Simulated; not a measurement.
# IrCs2F5, r2SCAN: a self-consistent calculation at fixed positions

Program: an electronic-structure code (development build), plane waves with its own PAW datasets. The cell is a crystal's, with a point defect. It was generated, and needn't be a real material.

## Input

Lengths are in Å, energies in eV and positions fractional. Keys for the starting density, mixing and convergence are left out.

```yaml
crystal:
  lattice:
    - [3.059804, 5.30139, -0.021035]
    - [-3.048642, 5.294946, -0.003842]
    - [-0.013802, -0.01153, 4.863519]
  atoms:
    - { symbol: Ir, position: [0.006669, 0.999212, 0.496614] }
    - { symbol: Cs, position: [0.674018, 0.656652, 0.205544] }
    - { symbol: Cs, position: [0.328096, 0.338199, 0.773638] }
    - { symbol: F, position: [0.695111, 0.164878, 0.2872] }
    - { symbol: F, position: [0.147745, 0.699312, 0.290012] }
    - { symbol: F, position: [0.317131, 0.842035, 0.725481] }
    - { symbol: F, position: [0.859886, 0.826616, 0.735689] }
    - { symbol: F, position: [0.847545, 0.29894, 0.705445] }
kpoints:
  mp_grid: { grid: [4, 4, 4], shift: [0.0, 0.0, 0.0] }
magnetization:
  spin_polarized: false
scf:
  occupations: { method: tetrahedron }
  lower_state_search: "off"
hamiltonian:
  pseudopotentials: { kind: paw }
  xc: r2scan
total_charge: 1
basis:
  ecutwfc: 500
```

## Result

- Free energy: -27377.3545 eV per cell, -3422.1693 eV per atom (its zero depends on the PAW datasets)
- Valence electrons: 69
- k-points at the start of the run: 36
- Spin: not polarised

Electrons near each atom are the smooth valence density's integral over a sphere (radii in Å: Ir 1.40, Cs 1.40, F 0.96). The spheres may overlap, only waves up to 11 Å⁻¹ are summed, and the values aren't ionic charges.

| Atom | Electrons |
|---|---|
| Ir 1 | 16.20 |
| Cs 2 | 6.66 |
| Cs 3 | 6.66 |
| F 4 | 6.71 |
| F 5 | 6.74 |
| F 6 | 6.69 |
| F 7 | 6.62 |
| F 8 | 6.74 |

Long-wave Fourier components of the smooth valence density, as its integral over the cell times exp(-iG·r), in electrons:

| h k l | d, Å | Re | Im |
|---|---|---|---|
| 1 1 0 | 5.298 | 20.6 | 5.25 |
| 1 0 0 | 5.297 | 14.9 | 4.88 |
| 0 1 0 | 5.287 | 13.0 | 5.68 |
| 0 0 1 | 4.863 | -17.2 | 6.47 |
| 1 0 -1 | 3.595 | -17.4 | -2.99 |
| 1 1 -1 | 3.591 | -21.3 | 2.33 |
| 0 1 1 | 3.584 | -9.97 | 3.38 |
| 0 1 -1 | 3.575 | -15.1 | -2.50 |
| 1 1 1 | 3.574 | -8.53 | -3.76 |
| 1 0 1 | 3.570 | -9.14 | 2.73 |
| 2 1 0 | 3.061 | 11.2 | 2.32 |
| 1 2 0 | 3.055 | 11.1 | -0.81 |
| 1 -1 0 | 3.054 | -0.11 | -1.67 |
| 2 2 0 | 2.649 | -3.35 | -4.10 |

This state isn't known to be the ground state.
